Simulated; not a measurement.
# Pt6Cu, r2SCAN: a self-consistent calculation at fixed positions

Program: an electronic-structure code (development build), plane waves with its own PAW datasets. The cell is a crystal's, with a point defect. It was generated, and needn't be a real material.

## Input

Lengths are in Å, energies in eV and positions fractional. Keys for the starting density, mixing and convergence are left out.

```yaml
crystal:
  lattice:
    - [-0.009409, 3.943849, 3.95594]
    - [3.905166, -0.003703, 3.950234]
    - [3.884384, 3.917361, 0.017079]
  atoms:
    - { symbol: Pt, position: [0.435862, 0.462337, 0.531672] }
    - { symbol: Pt, position: [0.469046, 0.022843, 0.994413] }
    - { symbol: Pt, position: [0.990839, 0.49842, 0.431095] }
    - { symbol: Pt, position: [0.04064, 0.471273, 0.957311] }
    - { symbol: Pt, position: [0.564963, 0.439774, 0.09827] }
    - { symbol: Pt, position: [0.001328, 0.01522, 0.50803] }
    - { symbol: Cu, position: [0.937502, 0.043579, 0.004098] }
kpoints:
  mp_grid: { grid: [4, 4, 4], shift: [0.5, 0.5, 0.0] }
magnetization:
  spin_polarized: false
scf:
  occupations: { method: fermi_dirac }
  lower_state_search: "off"
hamiltonian:
  pseudopotentials: { kind: paw }
  xc: r2scan
basis:
  ecutwfc: 500
```

## Result

- Free energy: -81846.7139 eV per cell, -11692.3877 eV per atom (its zero depends on the PAW datasets)
- Energy extrapolated to zero smearing: -81846.5866 eV per cell
- Valence electrons: 127
- k-points at the start of the run: 32
- Spin: not polarised

Electrons near each atom are the smooth valence density's integral over a sphere (radii in Å: Pt 1.40, Cu 1.40). The spheres may overlap, only waves up to 11 Å⁻¹ are summed, and the values aren't ionic charges.

| Atom | Electrons |
|---|---|
| Pt 1 | 17.63 |
| Pt 2 | 17.07 |
| Pt 3 | 17.04 |
| Pt 4 | 17.50 |
| Pt 5 | 17.52 |
| Pt 6 | 17.03 |
| Cu 7 | 18.81 |

Long-wave Fourier components of the smooth valence density, as its integral over the cell times exp(-iG·r), in electrons:

| h k l | d, Å | Re | Im |
|---|---|---|---|
| 1 0 0 | 4.549 | 17.5 | 0.84 |
| 0 1 0 | 4.540 | -10.8 | -19.2 |
| 1 1 1 | 4.534 | -14.5 | -7.99 |
| 0 0 1 | 4.508 | 15.1 | -6.84 |
| 1 1 0 | 3.945 | 13.3 | 7.43 |
| 1 0 1 | 3.932 | -3.47 | 11.5 |
| 0 1 1 | 3.899 | 15.7 | -0.68 |
| 2 1 1 | 2.793 | 12.4 | 33.4 |
| 1 -1 0 | 2.780 | 9.35 | 4.65 |
| 1 2 1 | 2.777 | -7.32 | 8.29 |
| 0 1 -1 | 2.777 | 16.3 | -12.3 |
| 1 0 -1 | 2.769 | -9.31 | 6.01 |
| 1 1 2 | 2.758 | 11.6 | -22.0 |
| 2 2 1 | 2.379 | 16.5 | -10.2 |

This state isn't known to be the ground state.
